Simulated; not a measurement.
# F6Cr2K2, r2SCAN: a self-consistent calculation at fixed positions

Program: an electronic-structure code (development build), plane waves with its own PAW datasets. The cell is strained, with displaced atoms. It was generated, and needn't be a real material.

## Input

Lengths are in Å, energies in eV and positions fractional. Keys for the starting density, mixing and convergence are left out.

```yaml
crystal:
  lattice:
    - [-3.083673, 2.822098, 3.97511]
    - [3.018155, -3.182475, 4.197572]
    - [3.150581, 3.249383, -4.247003]
  atoms:
    - { symbol: F, position: [0.748847, 0.25392, 0.507496] }
    - { symbol: F, position: [0.266282, 0.743128, 0.499286] }
    - { symbol: Cr, position: [0.570541, 0.997807, 0.507101] }
    - { symbol: Cr, position: [0.972364, 0.488696, 0.502604] }
    - { symbol: K, position: [0.201756, 0.229945, 0.956662] }
    - { symbol: K, position: [0.739589, 0.696652, 0.945325] }
    - { symbol: F, position: [0.702801, 0.221712, 0.904449] }
    - { symbol: F, position: [0.233594, 0.291967, 0.510919] }
    - { symbol: F, position: [0.265067, 0.802625, 0.012865] }
    - { symbol: F, position: [0.757062, 0.736195, 0.471117] }
kpoints:
  mp_grid: { grid: [4, 4, 4], shift: [0.5, 0.0, 0.5] }
magnetization:
  spin_polarized: false
scf:
  occupations: { method: fermi_dirac }
  lower_state_search: "off"
hamiltonian:
  pseudopotentials: { kind: paw }
  xc: r2scan
basis:
  ecutwfc: 500
```

## Result

- Free energy: -14712.5970 eV per cell, -1471.2597 eV per atom (its zero depends on the PAW datasets)
- Energy extrapolated to zero smearing: -14712.3909 eV per cell
- Valence electrons: 88
- k-points at the start of the run: 32
- Spin: not polarised

Electrons near each atom are the smooth valence density's integral over a sphere (radii in Å: F 0.96, Cr 1.40, K 1.40). The spheres may overlap, only waves up to 11 Å⁻¹ are summed, and the values aren't ionic charges.

| Atom | Electrons |
|---|---|
| F 1 | 6.82 |
| F 2 | 6.70 |
| Cr 3 | 13.99 |
| Cr 4 | 13.42 |
| K 5 | 7.83 |
| K 6 | 7.82 |
| F 7 | 6.77 |
| F 8 | 6.73 |
| F 9 | 6.70 |
| F 10 | 6.77 |

Long-wave Fourier components of the smooth valence density, as its integral over the cell times exp(-iG·r), in electrons:

| h k l | d, Å | Re | Im |
|---|---|---|---|
| 0 1 -1 | 5.079 | -1.28 | 0.68 |
| 1 0 -1 | 4.952 | 1.75 | -7.13 |
| 0 1 0 | 4.883 | -0.81 | -0.96 |
| 1 0 0 | 4.665 | 0.32 | 6.78 |
| 0 0 1 | 4.365 | -23.6 | 7.33 |
| 1 -1 0 | 4.276 | -21.2 | 3.13 |
| 1 1 -1 | 4.074 | 20.1 | -6.76 |
| 1 1 -2 | 3.095 | -18.4 | -0.67 |
| 1 -1 -1 | 3.084 | 18.0 | -6.40 |
| 0 2 -1 | 3.030 | -17.1 | -1.39 |
| 1 -1 1 | 3.026 | 17.7 | -8.51 |
| 2 0 -1 | 2.875 | -13.5 | 2.85 |
| 1 1 0 | 2.874 | -16.2 | -1.88 |
| 1 0 -2 | 2.667 | 8.44 | 1.88 |

This state isn't known to be the ground state.
